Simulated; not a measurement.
# Se7Na8Cu8, PBE: a self-consistent calculation at fixed positions

Program: an electronic-structure code (development build), plane waves with its own PAW datasets. The cell is a crystal's, with a point defect. It was generated, and needn't be a real material.

## Input

Lengths are in Å, energies in eV and positions fractional. Keys for the starting density, mixing and convergence are left out.

```yaml
crystal:
  lattice:
    - [4.074668, 0.015421, -6.845061]
    - [-0.020673, 8.213567, -0.030969]
    - [4.154327, -0.036094, 6.89295]
  atoms:
    - { symbol: Se, position: [0.241876, 0.109246, 0.955606] }
    - { symbol: Se, position: [0.272773, 0.629027, 0.008122] }
    - { symbol: Se, position: [0.739017, 0.126778, 0.512924] }
    - { symbol: Se, position: [0.756006, 0.627255, 0.491924] }
    - { symbol: Se, position: [0.229057, 0.385701, 0.508478] }
    - { symbol: Se, position: [0.22141, 0.889554, 0.506996] }
    - { symbol: Se, position: [0.784128, 0.399054, 0.054477] }
    - { symbol: Na, position: [0.045056, 0.116609, 0.193663] }
    - { symbol: Na, position: [0.05796, 0.645142, 0.209001] }
    - { symbol: Na, position: [0.557494, 0.131787, 0.724927] }
    - { symbol: Na, position: [0.55419, 0.612154, 0.693261] }
    - { symbol: Na, position: [0.453902, 0.380489, 0.30552] }
    - { symbol: Na, position: [0.43717, 0.892837, 0.329119] }
    - { symbol: Na, position: [0.97275, 0.366058, 0.802087] }
    - { symbol: Na, position: [0.959233, 0.895344, 0.79815] }
    - { symbol: Cu, position: [0.156799, 0.133728, 0.619634] }
    - { symbol: Cu, position: [0.11896, 0.598732, 0.623381] }
    - { symbol: Cu, position: [0.631432, 0.140298, 0.105922] }
    - { symbol: Cu, position: [0.619947, 0.630304, 0.121943] }
    - { symbol: Cu, position: [0.401078, 0.354814, 0.908751] }
    - { symbol: Cu, position: [0.40939, 0.880345, 0.878588] }
    - { symbol: Cu, position: [0.868442, 0.39397, 0.395962] }
    - { symbol: Cu, position: [0.875859, 0.859852, 0.363738] }
kpoints:
  mp_grid: { grid: [3, 3, 3], shift: [0.5, 0.5, 0.5] }
magnetization:
  spin_polarized: false
scf:
  occupations: { method: fermi_dirac }
  lower_state_search: "off"
hamiltonian:
  pseudopotentials: { kind: paw }
  xc: pbe
basis:
  ecutwfc: 420
```

## Result

- Free energy: -103186.0541 eV per cell, -4486.3502 eV per atom (its zero depends on the PAW datasets)
- Energy extrapolated to zero smearing: -103186.0460 eV per cell
- Valence electrons: 336
- k-points at the start of the run: 14
- Spin: not polarised

Electrons near each atom are the smooth valence density's integral over a sphere (radii in Å: Se 1.40, Na 1.40, Cu 1.40). The spheres may overlap, only waves up to 11 Å⁻¹ are summed, and the values aren't ionic charges.

| Atom | Electrons |
|---|---|
| Se 1 | 15.15 |
| Se 2 | 15.04 |
| Se 3 | 14.99 |
| Se 4 | 15.15 |
| Se 5 | 15.15 |
| Se 6 | 15.17 |
| Se 7 | 15.10 |
| Na 8 | 8.31 |
| Na 9 | 8.33 |
| Na 10 | 8.36 |
| Na 11 | 8.30 |
| Na 12 | 8.30 |
| Na 13 | 8.30 |
| Na 14 | 8.33 |
| Na 15 | 8.33 |
| Cu 16 | 18.58 |
| Cu 17 | 18.49 |
| Cu 18 | 18.27 |
| Cu 19 | 18.40 |
| Cu 20 | 18.36 |
| Cu 21 | 18.29 |
| Cu 22 | 18.55 |
| Cu 23 | 18.32 |

Long-wave Fourier components of the smooth valence density, as its integral over the cell times exp(-iG·r), in electrons:

| h k l | d, Å | Re | Im |
|---|---|---|---|
| 0 1 0 | 8.213 | -12.8 | -12.1 |
| 0 0 1 | 7.095 | -13.9 | 0.02 |
| 1 0 0 | 7.023 | -0.41 | -12.1 |
| 1 0 -1 | 6.869 | -115 | -6.95 |
| 0 1 -1 | 5.391 | -12.4 | -21.0 |
| 0 1 1 | 5.348 | 5.83 | 0.25 |
| 1 -1 0 | 5.339 | -9.12 | -17.4 |
| 1 1 0 | 5.337 | -0.46 | -13.2 |
| 1 1 -1 | 5.288 | 15.4 | 2.97 |
| 1 -1 -1 | 5.250 | -0.10 | -2.84 |
| 1 0 1 | 4.114 | -3.72 | -12.6 |
| 0 2 0 | 4.107 | 8.91 | -13.6 |
| 1 0 -2 | 4.021 | -11.0 | -7.56 |
| 2 0 -1 | 3.982 | 17.9 | 5.35 |

This state isn't known to be the ground state.
